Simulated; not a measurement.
# DyPd3B, PBEsol: a self-consistent calculation at fixed positions

Program: an electronic-structure code (development build), plane waves with its own PAW datasets. The cell is a known structure type with other elements put in, then strained and with its atoms displaced. It was generated, and needn't be a real material.

## Input

Lengths are in Å, energies in eV and positions fractional. Keys for the starting density, mixing and convergence are left out.

```yaml
crystal:
  lattice:
    - [4.211548, 0.013631, 0.022989]
    - [0.013631, 4.235787, -0.013712]
    - [0.022989, -0.013712, 4.243103]
  atoms:
    - { symbol: Dy, position: [0.991541, 0.006329, 0.995127] }
    - { symbol: Pd, position: [0.984583, 0.49416, 0.495699] }
    - { symbol: Pd, position: [0.498785, 0.013477, 0.494937] }
    - { symbol: Pd, position: [0.511103, 0.50052, 0.991853] }
    - { symbol: B, position: [0.520972, 0.487628, 0.521271] }
kpoints:
  mp_grid: { grid: [4, 4, 4], shift: [0.0, 0.0, 0.5] }
magnetization:
  spin_polarized: false
scf:
  occupations: { method: cold, width: 0.0405 }
  lower_state_search: "off"
hamiltonian:
  pseudopotentials: { kind: paw }
  xc: pbesol
basis:
  ecutwfc: 420
```

## Result

- Free energy: -31367.6009 eV per cell, -6273.5202 eV per atom (its zero depends on the PAW datasets)
- Energy extrapolated to zero smearing: -31367.5978 eV per cell
- Valence electrons: 77
- k-points at the start of the run: 32
- Spin: not polarised

Electrons near each atom are the smooth valence density's integral over a sphere (radii in Å: Dy 1.40, Pd 1.40, B 1.15). The spheres may overlap, only waves up to 11 Å⁻¹ are summed, and the values aren't ionic charges.

| Atom | Electrons |
|---|---|
| Dy 1 | 18.01 |
| Pd 2 | 17.57 |
| Pd 3 | 17.54 |
| Pd 4 | 17.55 |
| B 5 | 3.36 |

Long-wave Fourier components of the smooth valence density, as its integral over the cell times exp(-iG·r), in electrons:

| h k l | d, Å | Re | Im |
|---|---|---|---|
| 0 0 1 | 4.243 | -0.86 | 0.65 |
| 0 1 0 | 4.236 | -0.91 | -2.48 |
| 1 0 0 | 4.211 | -0.89 | 3.37 |
| 0 1 -1 | 3.007 | 2.40 | 1.54 |
| 1 0 1 | 3.005 | 2.36 | -0.10 |
| 1 1 0 | 2.996 | 2.47 | -1.41 |
| 0 1 1 | 2.988 | 2.35 | 0.60 |
| 1 -1 0 | 2.977 | 2.31 | -1.68 |
| 1 0 -1 | 2.973 | 2.45 | 0.60 |
| 1 1 1 | 2.451 | 38.5 | 1.56 |
| 1 -1 1 | 2.451 | 38.5 | 3.58 |
| 1 1 -1 | 2.444 | 38.3 | -1.48 |
| 1 -1 -1 | 2.423 | 38.1 | 0.53 |
| 0 0 2 | 2.121 | 33.8 | 2.17 |

This state isn't known to be the ground state.
